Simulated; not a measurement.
# La3Sn, a composed functional: a self-consistent calculation at fixed positions

Program: an electronic-structure code (development build), plane waves with its own PAW datasets. The cell is a known structure type with other elements put in, at an estimated volume, with no exact symmetry. It was generated, and needn't be a real material.

## Input

Lengths are in Å, energies in eV and positions fractional. Keys for the starting density, mixing and convergence are left out.

```yaml
crystal:
  lattice:
    - [4.99258583, -0.00786748, -0.00313568]
    - [-0.00786748, 5.00841007, -0.00190065]
    - [-0.00313568, -0.00190065, 5.00443119]
  atoms:
    - { symbol: La, position: [0.002502, 0.516184, 0.496052] }
    - { symbol: La, position: [0.489402, 0.011989, 0.482247] }
    - { symbol: La, position: [0.462508, 0.505131, 0.994247] }
    - { symbol: Sn, position: [0.974922, 0.00135, 0.019211] }
kpoints:
  mp_grid: { grid: [4, 4, 4], shift: [0.5, 0.0, 0.5] }
magnetization:
  spin_polarized: false
scf:
  occupations: { method: fermi_dirac }
  lower_state_search: "off"
hamiltonian:
  pseudopotentials: { kind: paw }
  xc: { exchange: { rpbe: 0.78, pbe: 0.22 }, correlation: pbe }
basis:
  ecutwfc: 420
```

## Result

- Free energy: -24805.5889 eV per cell, -6201.3972 eV per atom (its zero depends on the PAW datasets)
- Energy extrapolated to zero smearing: -24805.5010 eV per cell
- Valence electrons: 47
- k-points at the start of the run: 32
- Spin: not polarised

Electrons near each atom are the smooth valence density's integral over a sphere (radii in Å: La 1.40, Sn 1.40). The spheres may overlap, only waves up to 11 Å⁻¹ are summed, and the values aren't ionic charges.

| Atom | Electrons |
|---|---|
| La 1 | 8.34 |
| La 2 | 8.33 |
| La 3 | 8.33 |
| Sn 4 | 12.29 |

Long-wave Fourier components of the smooth valence density, as the integral over the cell of the density times exp(-iG·r), in electrons:

| h k l | d, Å | Re | Im |
|---|---|---|---|
| 0 1 0 | 5.008 | 3.93 | 0.34 |
| 0 0 1 | 5.004 | 3.88 | -2.13 |
| 1 0 0 | 4.993 | 4.00 | -0.56 |
| 1 -1 0 | 3.541 | 4.03 | 1.75 |
| 0 1 -1 | 3.541 | 4.27 | 1.69 |
| 0 1 1 | 3.539 | 4.19 | -1.80 |
| 1 0 -1 | 3.537 | 4.01 | 1.53 |
| 1 0 1 | 3.532 | 4.37 | -0.16 |
| 1 1 0 | 3.530 | 4.10 | 3.06 |
| 1 -1 -1 | 2.891 | 18.5 | 3.41 |
| 1 -1 1 | 2.890 | 18.6 | 2.80 |
| 1 1 -1 | 2.887 | 18.5 | 1.74 |
| 1 1 1 | 2.883 | 18.7 | 1.13 |
| 0 2 0 | 2.504 | 15.0 | -1.27 |

This state isn't known to be the ground state.
